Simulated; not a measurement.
# KCo2PS4, PBE +U: a self-consistent calculation at fixed positions

Program: an electronic-structure code (development build), plane waves with its own PAW datasets. The cell is a slab in vacuum. It was generated, and needn't be a real material.

## Input

Lengths are in Å, energies in eV and positions fractional. Keys for the starting density, mixing and convergence are left out.

```yaml
crystal:
  lattice:
    - [5.993267, 0.0, 0.0]
    - [0.026111, -9.246153, 0.0]
    - [0.0, 0.0, 18.22009489]
  atoms:
    - { symbol: K, position: [0.717763, 0.143932, 0.52865414] }
    - { symbol: Co, position: [0.200059, 0.888002, 0.53038831], spin: 3.0 }
    - { symbol: Co, position: [0.225025, 0.395169, 0.525012], spin: -3.0 }
    - { symbol: P, position: [0.707233, 0.630954, 0.53348212] }
    - { symbol: S, position: [0.232927, 0.149635, 0.46651788] }
    - { symbol: S, position: [0.823084, 0.841075, 0.47713744] }
    - { symbol: S, position: [0.37986, 0.653475, 0.51105253] }
    - { symbol: S, position: [0.820618, 0.460763, 0.47950299] }
kpoints:
  mp_grid: { grid: [3, 2, 1], shift: [0.5, 0.0, 0.0] }
magnetization:
  spin_polarized: true
scf:
  occupations: { method: fermi_dirac }
  lower_state_search: "off"
hamiltonian:
  pseudopotentials: { kind: paw }
  xc: pbe
  hubbard:
    projectors: all-electron-ortho-atomic
    sites: [{ species: Co, l: d, u_eff: 2.2 }]
efield:
  axis: 3
  dipole_correction: true
basis:
  ecutwfc: 420
```

## Result

- Free energy: -16150.8245 eV per cell, -2018.8531 eV per atom (its zero depends on the PAW datasets)
- Energy extrapolated to zero smearing: -16150.7644 eV per cell
- Valence electrons: 72
- k-points at the start of the run: 4
- Spin: collinear
- Total spin moment of the cell: about 0.2 μB

Electrons near each atom are the smooth valence density's integral over a sphere (radii in Å: K 1.40, Co 1.39, P 1.39, S 1.32). The spheres may overlap, only waves up to 11 Å⁻¹ are summed, and the values aren't ionic charges. The spin moments are the program's own, from other spheres that don't overlap.

| Atom | Electrons | Spin moment, μB |
|---|---|---|
| K 1 | 7.84 | 0.00 |
| Co 2 | 15.84 | 2.39 |
| Co 3 | 15.82 | -2.36 |
| P 4 | 5.09 | 0.02 |
| S 5 | 5.10 | -0.03 |
| S 6 | 5.20 | 0.11 |
| S 7 | 5.48 | 0.00 |
| S 8 | 5.46 | -0.03 |

Long-wave Fourier components of the smooth valence density, as its integral over the cell times exp(-iG·r), in electrons:

| h k l | d, Å | Re | Im |
|---|---|---|---|
| 0 0 1 | 18.220 | -69.7 | 5.81 |
| 0 1 0 | 9.246 | -0.67 | 0.79 |
| 0 0 2 | 9.110 | 63.5 | -11.1 |
| 0 1 1 | 8.245 | -0.07 | -0.80 |
| 0 1 -1 | 8.245 | 1.50 | -0.60 |
| 0 1 2 | 6.489 | 0.49 | 0.54 |
| 0 1 -2 | 6.489 | -2.19 | 0.38 |
| 0 0 3 | 6.073 | -54.2 | 15.7 |
| 1 0 0 | 5.993 | 6.01 | -18.4 |
| 1 0 1 | 5.693 | -2.43 | 18.0 |
| 1 0 -1 | 5.693 | -9.28 | 18.2 |
| 0 1 3 | 5.076 | -0.43 | -0.01 |
| 0 1 -3 | 5.076 | 2.62 | -0.26 |
| 1 1 0 | 5.036 | 2.21 | 0.25 |

This state isn't known to be the ground state.
